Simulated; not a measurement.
# Na2B2F8, r2SCAN: a self-consistent calculation at fixed positions

Program: an electronic-structure code (development build), plane waves with its own PAW datasets. The cell is strained, with displaced atoms. It was generated, and needn't be a real material.

## Input

Lengths are in Å, energies in eV and positions fractional. Keys for the starting density, mixing and convergence are left out.

```yaml
crystal:
  lattice:
    - [3.357278, 3.138708, 0.062097]
    - [3.362275, -3.144164, 0.032214]
    - [-0.093688, -0.032411, -6.930007]
  atoms:
    - { symbol: Na, position: [0.673543, 0.338307, 0.744563] }
    - { symbol: Na, position: [0.334285, 0.661601, 0.249318] }
    - { symbol: B, position: [0.167332, 0.839111, 0.752646] }
    - { symbol: B, position: [0.836099, 0.161557, 0.240866] }
    - { symbol: F, position: [0.299572, 0.713847, 0.914432] }
    - { symbol: F, position: [0.715083, 0.299592, 0.414116] }
    - { symbol: F, position: [0.700264, 0.292955, 0.086956] }
    - { symbol: F, position: [0.297137, 0.705522, 0.591176] }
    - { symbol: F, position: [0.187918, 0.134919, 0.747293] }
    - { symbol: F, position: [0.794997, 0.86489, 0.246657] }
    - { symbol: F, position: [0.134737, 0.189617, 0.249403] }
    - { symbol: F, position: [0.861746, 0.806989, 0.751451] }
kpoints:
  mp_grid: { grid: [4, 4, 3], shift: [0.5, 0.0, 0.0] }
magnetization:
  spin_polarized: false
scf:
  occupations: { method: fermi_dirac }
  lower_state_search: "off"
hamiltonian:
  pseudopotentials: { kind: paw }
  xc: r2scan
basis:
  ecutwfc: 500
```

## Result

- Free energy: -9783.1263 eV per cell, -815.2605 eV per atom (its zero depends on the PAW datasets)
- Energy extrapolated to zero smearing: -9783.1263 eV per cell
- Valence electrons: 80
- k-points at the start of the run: 24
- Spin: not polarised

Electrons near each atom are the smooth valence density's integral over a sphere (radii in Å: Na 1.40, B 1.15, F 0.96). The spheres may overlap, only waves up to 11 Å⁻¹ are summed, and the values aren't ionic charges.

| Atom | Electrons |
|---|---|
| Na 1 | 8.23 |
| Na 2 | 8.23 |
| B 3 | 6.26 |
| B 4 | 6.20 |
| F 5 | 6.89 |
| F 6 | 6.84 |
| F 7 | 6.90 |
| F 8 | 6.87 |
| F 9 | 6.89 |
| F 10 | 6.87 |
| F 11 | 6.88 |
| F 12 | 6.86 |

Long-wave Fourier components of the smooth valence density, as its integral over the cell times exp(-iG·r), in electrons:

| h k l | d, Å | Re | Im |
|---|---|---|---|
| 0 0 1 | 6.928 | 0.09 | 0.15 |
| 0 1 0 | 4.593 | 0.05 | 0.18 |
| 1 0 0 | 4.585 | -0.18 | 0.63 |
| 1 0 -1 | 3.869 | -4.72 | -0.76 |
| 0 1 -1 | 3.849 | 5.35 | 0.46 |
| 0 1 1 | 3.807 | -3.95 | 0.64 |
| 1 0 1 | 3.779 | 3.89 | 0.34 |
| 0 0 2 | 3.464 | -29.3 | -1.24 |
| 1 1 0 | 3.359 | 28.3 | -1.67 |
| 1 -1 0 | 3.141 | -5.73 | 0.73 |
| 1 1 -1 | 3.056 | -0.85 | 0.13 |
| 1 1 1 | 2.990 | 0.62 | 0.95 |
| 1 -1 -1 | 2.871 | -14.8 | 0.21 |
| 1 -1 1 | 2.851 | 14.9 | -0.12 |

This state isn't known to be the ground state.
